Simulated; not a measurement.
# Rh2Eu2Sb4, PBE: a self-consistent calculation at fixed positions

Program: an electronic-structure code (development build), plane waves with its own PAW datasets. The cell is a known structure type with other elements put in, then strained and with its atoms displaced. It was generated, and needn't be a real material.

## Input

Lengths are in Å, energies in eV and positions fractional. Keys for the starting density, mixing and convergence are left out.

```yaml
crystal:
  lattice:
    - [4.382255, 0.01396, 0.000331]
    - [2.174288, -5.383774, -0.043442]
    - [-0.000602, -0.065703, -7.996999]
  atoms:
    - { symbol: Rh, position: [0.298745, 0.391407, 0.744572] }
    - { symbol: Rh, position: [0.739402, 0.600482, 0.22231] }
    - { symbol: Eu, position: [0.611677, 0.837043, 0.744171] }
    - { symbol: Eu, position: [0.425042, 0.154565, 0.287663] }
    - { symbol: Sb, position: [0.255783, 0.677758, 0.438703] }
    - { symbol: Sb, position: [0.789831, 0.241383, 0.959589] }
    - { symbol: Sb, position: [0.96338, 0.26067, 0.562346] }
    - { symbol: Sb, position: [0.182268, 0.71314, 0.036606] }
kpoints:
  mp_grid: { grid: [5, 4, 3], shift: [0.5, 0.5, 0.5] }
magnetization:
  spin_polarized: false
scf:
  occupations: { method: fermi_dirac }
  lower_state_search: "off"
hamiltonian:
  pseudopotentials: { kind: paw }
  xc: pbe
basis:
  ecutwfc: 420
```

## Result

- Free energy: -56267.5466 eV per cell, -7033.4433 eV per atom (its zero depends on the PAW datasets)
- Energy extrapolated to zero smearing: -56266.6666 eV per cell
- Valence electrons: 128
- k-points at the start of the run: 30
- Spin: not polarised

Electrons near each atom are the smooth valence density's integral over a sphere (radii in Å: Rh 1.40, Eu 1.40, Sb 1.40). The spheres may overlap, only waves up to 11 Å⁻¹ are summed, and the values aren't ionic charges.

| Atom | Electrons |
|---|---|
| Rh 1 | 16.39 |
| Rh 2 | 16.25 |
| Eu 3 | 14.77 |
| Eu 4 | 14.81 |
| Sb 5 | 13.17 |
| Sb 6 | 13.16 |
| Sb 7 | 13.29 |
| Sb 8 | 13.18 |

Long-wave Fourier components of the smooth valence density, as its integral over the cell times exp(-iG·r), in electrons:

| h k l | d, Å | Re | Im |
|---|---|---|---|
| 0 0 1 | 7.996 | -0.73 | 1.05 |
| 0 1 0 | 5.390 | -16.7 | -1.76 |
| 0 1 1 | 4.504 | 9.26 | 6.89 |
| 0 1 -1 | 4.436 | -9.33 | 2.31 |
| 1 0 0 | 4.069 | -7.26 | -4.94 |
| 1 1 0 | 4.051 | -2.70 | 1.25 |
| 0 0 2 | 3.998 | -13.1 | -0.35 |
| 1 0 -1 | 3.635 | -2.10 | 9.50 |
| 1 1 1 | 3.622 | 3.38 | 5.02 |
| 1 0 1 | 3.617 | 2.81 | 13.2 |
| 1 1 -1 | 3.605 | 14.7 | 7.56 |
| 0 1 2 | 3.236 | 4.65 | 3.83 |
| 0 1 -2 | 3.186 | -0.24 | -5.66 |
| 1 0 -2 | 2.861 | 23.7 | 2.74 |

This state isn't known to be the ground state.
